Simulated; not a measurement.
# Tl3Ti2, a composed functional: a self-consistent calculation at fixed positions

Program: an electronic-structure code (development build), plane waves with its own PAW datasets. The cell is a known structure type with other elements put in, at an estimated volume. It was generated, and needn't be a real material.

## Input

Lengths are in Å, energies in eV and positions fractional. Keys for the starting density, mixing and convergence are left out.

```yaml
crystal:
  lattice:
    - [-2.083204, 3.45385, 4.315475]
    - [4.166409, 0.0, 0.0]
    - [2.083204, 3.45385, -4.315475]
  atoms:
    - { symbol: Tl, position: [0.0, 0.0, 0.0] }
    - { symbol: Tl, position: [0.7032, 0.5, 0.7032] }
    - { symbol: Tl, position: [0.2968, 0.5, 0.2968] }
    - { symbol: Ti, position: [0.7245, 0.2245, 0.2755] }
    - { symbol: Ti, position: [0.2755, 0.7755, 0.7245] }
kpoints:
  mp_grid: { grid: [2, 3, 2], shift: [0, 0, 0] }
magnetization:
  spin_polarized: false
scf:
  occupations: { method: gaussian, width: 0.0933 }
hamiltonian:
  pseudopotentials: { kind: paw }
  xc: { preset: r2scan0, exx: 0.101 }
basis:
  ecutwfc: 500
```

## Result

The hybrid ran on the mesh above. Its free energy and density were then corrected to a 4×5×4 mesh, by adding the change that an r2SCAN run showed between the two meshes.

- Free energy: -39377.1531 eV per cell, -7875.4306 eV per atom (its zero depends on the PAW datasets)
- Valence electrons: 63
- k-points at the start of the run: 6
- Spin: not polarised

Electrons near each atom are the smooth valence density's integral over a sphere (radii in Å: Tl 1.40, Ti 1.40). The spheres may overlap, only waves up to 11 Å⁻¹ are summed, and the values aren't ionic charges.

| Atom | Electrons |
|---|---|
| Tl 1 | 11.41 |
| Tl 2 | 11.45 |
| Tl 3 | 11.45 |
| Ti 4 | 10.37 |
| Ti 5 | 10.37 |

Long-wave Fourier components of the smooth valence density, as its integral over the cell times exp(-iG·r), in electrons:

| h k l | d, Å | Re | Im |
|---|---|---|---|
| 0 0 1 | 5.393 | 1.21 | 0.00 |
| 1 0 0 | 5.393 | 1.21 | 0.00 |
| 1 0 -1 | 4.316 | 10.9 | 0.00 |
| 0 1 0 | 3.752 | -5.84 | 0.00 |
| 1 -1 -1 | 3.752 | -5.84 | 0.00 |
| 0 1 1 | 3.568 | -3.28 | 0.00 |
| 1 -1 0 | 3.568 | -3.28 | 0.00 |
| 1 0 1 | 3.454 | 10.6 | 0.00 |
| 0 1 -1 | 2.750 | 22.4 | 0.00 |
| 1 1 0 | 2.750 | 22.4 | 0.00 |
| 1 -1 -2 | 2.750 | 22.4 | 0.00 |
| 2 -1 -1 | 2.750 | 22.4 | 0.00 |
| 0 0 2 | 2.697 | -16.4 | 0.00 |
| 2 0 0 | 2.697 | -16.4 | 0.00 |

This state isn't known to be the ground state.
